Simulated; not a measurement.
# P4Sb4Pt2Li4, r2SCAN: a self-consistent calculation at fixed positions

Program: an electronic-structure code (development build), plane waves with its own PAW datasets. The cell is a stack of two films. It was generated, and needn't be a real material.

## Input

Lengths are in Å, energies in eV and positions fractional. Keys for the starting density, mixing and convergence are left out.

```yaml
crystal:
  lattice:
    - [3.522039, 0.017978, 0.006332]
    - [-0.022009, -4.256749, -0.050072]
    - [0.037774, 0.243981, 20.658557]
  atoms:
    - { symbol: P, position: [0.305018, 0.169168, 0.084408] }
    - { symbol: P, position: [0.874199, 0.710894, 0.259685] }
    - { symbol: P, position: [0.343497, 0.259327, 0.443586] }
    - { symbol: P, position: [0.872843, 0.779093, 0.620654] }
    - { symbol: Sb, position: [0.881017, 0.766187, 0.080274] }
    - { symbol: Sb, position: [0.335131, 0.215953, 0.259209] }
    - { symbol: Sb, position: [0.880796, 0.725148, 0.428742] }
    - { symbol: Sb, position: [0.440743, 0.187739, 0.605153] }
    - { symbol: Pt, position: [0.639706, 0.033238, 0.816086] }
    - { symbol: Pt, position: [0.6649, 0.573827, 0.963712] }
    - { symbol: Li, position: [0.180436, 0.05235, 0.712197] }
    - { symbol: Li, position: [0.198676, 0.549368, 0.862019] }
    - { symbol: Li, position: [0.141323, 0.564385, 0.765362] }
    - { symbol: Li, position: [0.099432, 0.023161, 0.91601] }
kpoints:
  mp_grid: { grid: [5, 4, 1], shift: [0.5, 0.0, 0.0] }
magnetization:
  spin_polarized: false
scf:
  occupations: { method: fermi_dirac }
  lower_state_search: "off"
hamiltonian:
  pseudopotentials: { kind: paw }
  xc: r2scan
basis:
  ecutwfc: 500
```

## Result

- Free energy: -54923.1572 eV per cell, -3923.0827 eV per atom (its zero depends on the PAW datasets)
- Energy extrapolated to zero smearing: -54923.0323 eV per cell
- Valence electrons: 128
- k-points at the start of the run: 11
- Spin: not polarised

Electrons near each atom are the smooth valence density's integral over a sphere (radii in Å: P 1.39, Sb 1.40, Pt 1.40, Li 1.40). The spheres may overlap, only waves up to 11 Å⁻¹ are summed, and the values aren't ionic charges.

| Atom | Electrons |
|---|---|
| P 1 | 4.49 |
| P 2 | 4.25 |
| P 3 | 4.25 |
| P 4 | 4.51 |
| Sb 5 | 13.22 |
| Sb 6 | 12.93 |
| Sb 7 | 12.93 |
| Sb 8 | 13.16 |
| Pt 9 | 16.83 |
| Pt 10 | 16.83 |
| Li 11 | 2.93 |
| Li 12 | 2.81 |
| Li 13 | 2.61 |
| Li 14 | 2.73 |

Long-wave Fourier components of the smooth valence density, as its integral over the cell times exp(-iG·r), in electrons:

| h k l | d, Å | Re | Im |
|---|---|---|---|
| 0 0 1 | 20.654 | 11.4 | 4.93 |
| 0 0 2 | 10.327 | 6.78 | 6.73 |
| 0 0 3 | 6.885 | 2.51 | 3.17 |
| 0 0 4 | 5.163 | -0.25 | -9.28 |
| 0 1 0 | 4.256 | 8.58 | 5.04 |
| 0 1 -1 | 4.188 | -11.3 | 1.92 |
| 0 1 1 | 4.149 | -1.83 | 22.1 |
| 0 0 5 | 4.131 | 19.1 | -28.2 |
| 0 1 -2 | 3.968 | -11.7 | 26.1 |
| 0 1 2 | 3.902 | -25.5 | 16.2 |
| 0 1 -3 | 3.659 | -40.0 | 6.96 |
| 0 1 3 | 3.582 | 10.9 | -3.17 |
| 1 0 0 | 3.522 | -8.52 | 14.5 |
| 1 0 1 | 3.474 | -8.11 | 1.78 |

This state isn't known to be the ground state.
